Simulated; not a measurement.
# Cu2F8Na4, a composed functional: a self-consistent calculation at fixed positions

Program: an electronic-structure code (development build), plane waves with its own PAW datasets. The cell is strained, with displaced atoms. It was generated, and needn't be a real material.

## Input

Lengths are in Å, energies in eV and positions fractional. Keys for the starting density, mixing and convergence are left out.

```yaml
crystal:
  lattice:
    - [3.380493, -0.037366, 0.018915]
    - [-0.107169, 9.602525, -0.018319]
    - [-0.219818, -0.008173, 5.706232]
  atoms:
    - { symbol: Cu, position: [0.022463, 0.002299, 0.99916] }
    - { symbol: Cu, position: [0.997015, 0.505431, 0.493805] }
    - { symbol: F, position: [0.567045, 0.445789, 0.259172] }
    - { symbol: F, position: [0.425519, 0.942234, 0.243627] }
    - { symbol: F, position: [0.444089, 0.546607, 0.725229] }
    - { symbol: F, position: [0.559398, 0.045354, 0.765441] }
    - { symbol: Na, position: [0.501293, 0.176061, 0.411927] }
    - { symbol: Na, position: [0.472382, 0.680087, 0.070666] }
    - { symbol: Na, position: [0.493657, 0.825454, 0.567804] }
    - { symbol: Na, position: [0.495257, 0.314963, 0.910936] }
    - { symbol: F, position: [0.016521, 0.189725, 0.133364] }
    - { symbol: F, position: [0.001181, 0.692208, 0.370168] }
    - { symbol: F, position: [0.996043, 0.815838, 0.870488] }
    - { symbol: F, position: [0.008109, 0.310979, 0.619095] }
kpoints:
  mp_grid: { grid: [5, 2, 3], shift: [0.5, 0.5, 0.0] }
magnetization:
  spin_polarized: false
scf:
  occupations: { method: fermi_dirac }
  lower_state_search: "off"
hamiltonian:
  pseudopotentials: { kind: paw }
  xc: { exchange: b88, correlation: lda }
basis:
  ecutwfc: 420
```

## Result

- Free energy: -25894.9349 eV per cell, -1849.6382 eV per atom (its zero depends on the PAW datasets)
- Energy extrapolated to zero smearing: -25894.7870 eV per cell
- Valence electrons: 130
- k-points at the start of the run: 15
- Spin: not polarised

Electrons near each atom are the smooth valence density's integral over a sphere (radii in Å: Cu 1.40, F 0.96, Na 1.40). The spheres may overlap, only waves up to 11 Å⁻¹ are summed, and the values aren't ionic charges.

| Atom | Electrons |
|---|---|
| Cu 1 | 18.55 |
| Cu 2 | 18.54 |
| F 3 | 6.69 |
| F 4 | 6.71 |
| F 5 | 6.70 |
| F 6 | 6.70 |
| Na 7 | 8.32 |
| Na 8 | 8.27 |
| Na 9 | 8.34 |
| Na 10 | 8.28 |
| F 11 | 6.73 |
| F 12 | 6.73 |
| F 13 | 6.73 |
| F 14 | 6.72 |

Long-wave Fourier components of the smooth valence density, as the integral over the cell of the density times exp(-iG·r), in electrons:

| h k l | d, Å | Re | Im |
|---|---|---|---|
| 0 1 0 | 9.601 | 0.98 | 0.36 |
| 0 0 1 | 5.707 | -1.01 | -1.20 |
| 0 1 -1 | 4.914 | 30.6 | -1.24 |
| 0 1 1 | 4.898 | 30.9 | -0.43 |
| 0 2 0 | 4.800 | 16.1 | 0.01 |
| 0 2 -1 | 3.680 | 7.70 | -1.07 |
| 0 2 1 | 3.667 | -8.92 | 0.54 |
| 1 0 0 | 3.378 | 4.07 | -4.41 |
| 1 -1 0 | 3.209 | -3.42 | -3.02 |
| 0 3 0 | 3.200 | -0.91 | 2.21 |
| 1 1 0 | 3.164 | 2.74 | -2.26 |
| 1 0 -1 | 2.950 | 1.03 | -2.01 |
| 1 0 1 | 2.866 | -0.87 | -4.10 |
| 0 0 2 | 2.854 | 20.3 | 2.58 |

This state isn't known to be the ground state.
